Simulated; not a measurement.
# Cr3AlB4, PBE: a self-consistent calculation at fixed positions

Program: an electronic-structure code (development build), plane waves with its own PAW datasets. The cell is strained, with displaced atoms. It was generated, and needn't be a real material.

## Input

Lengths are in Å, energies in eV and positions fractional. Keys for the starting density, mixing and convergence are left out.

```yaml
crystal:
  lattice:
    - [2.983939, -0.005427, 0.004437]
    - [-0.014587, 7.984069, -0.00297]
    - [0.004407, -0.001098, 2.965227]
  atoms:
    - { symbol: Cr, position: [0.016738, 0.307629, 0.99747] }
    - { symbol: Cr, position: [0.988343, 0.688949, 0.027391] }
    - { symbol: Al, position: [0.516221, 0.494083, 0.46868] }
    - { symbol: B, position: [0.479276, 0.21375, 0.523834] }
    - { symbol: B, position: [0.531601, 0.779498, 0.493362] }
    - { symbol: B, position: [0.032793, 0.108985, 0.477541] }
    - { symbol: B, position: [0.011292, 0.903468, 0.501473] }
    - { symbol: Cr, position: [0.468182, 0.992449, 0.968413] }
kpoints:
  mp_grid: { grid: [6, 3, 6], shift: [0.0, 0.5, 0.0] }
magnetization:
  spin_polarized: false
scf:
  occupations: { method: fermi_dirac, width: 0.034 }
  lower_state_search: "off"
hamiltonian:
  pseudopotentials: { kind: paw }
  xc: pbe
basis:
  ecutwfc: 420
```

## Result

- Free energy: -11296.9215 eV per cell, -1412.1152 eV per atom (its zero depends on the PAW datasets)
- Energy extrapolated to zero smearing: -11296.9134 eV per cell
- Valence electrons: 57
- k-points at the start of the run: 56
- Spin: not polarised

Electrons near each atom are the smooth valence density's integral over a sphere (radii in Å: Cr 1.40, Al 1.40, B 1.15). The spheres may overlap, only waves up to 11 Å⁻¹ are summed, and the values aren't ionic charges.

| Atom | Electrons |
|---|---|
| Cr 1 | 14.09 |
| Cr 2 | 14.01 |
| Al 3 | 2.71 |
| B 4 | 3.48 |
| B 5 | 3.36 |
| B 6 | 3.73 |
| B 7 | 3.62 |
| Cr 8 | 14.24 |

Long-wave Fourier components of the smooth valence density, as its integral over the cell times exp(-iG·r), in electrons:

| h k l | d, Å | Re | Im |
|---|---|---|---|
| 0 1 0 | 7.984 | 6.48 | 0.28 |
| 0 2 0 | 3.992 | -6.55 | 0.55 |
| 1 0 0 | 2.984 | 9.05 | -2.46 |
| 0 0 1 | 2.965 | 21.7 | 0.24 |
| 1 -1 0 | 2.798 | -11.4 | -1.55 |
| 1 1 0 | 2.792 | -15.3 | -2.57 |
| 0 1 -1 | 2.780 | -1.48 | -2.02 |
| 0 1 1 | 2.779 | 1.75 | 2.61 |
| 0 3 0 | 2.661 | 21.6 | 1.71 |
| 1 -2 0 | 2.394 | -17.9 | -0.54 |
| 1 2 0 | 2.386 | -16.2 | -2.45 |
| 0 2 -1 | 2.381 | -1.48 | -1.63 |
| 0 2 1 | 2.380 | -3.96 | 3.01 |
| 1 0 1 | 2.106 | 7.28 | -4.03 |

This state isn't known to be the ground state.
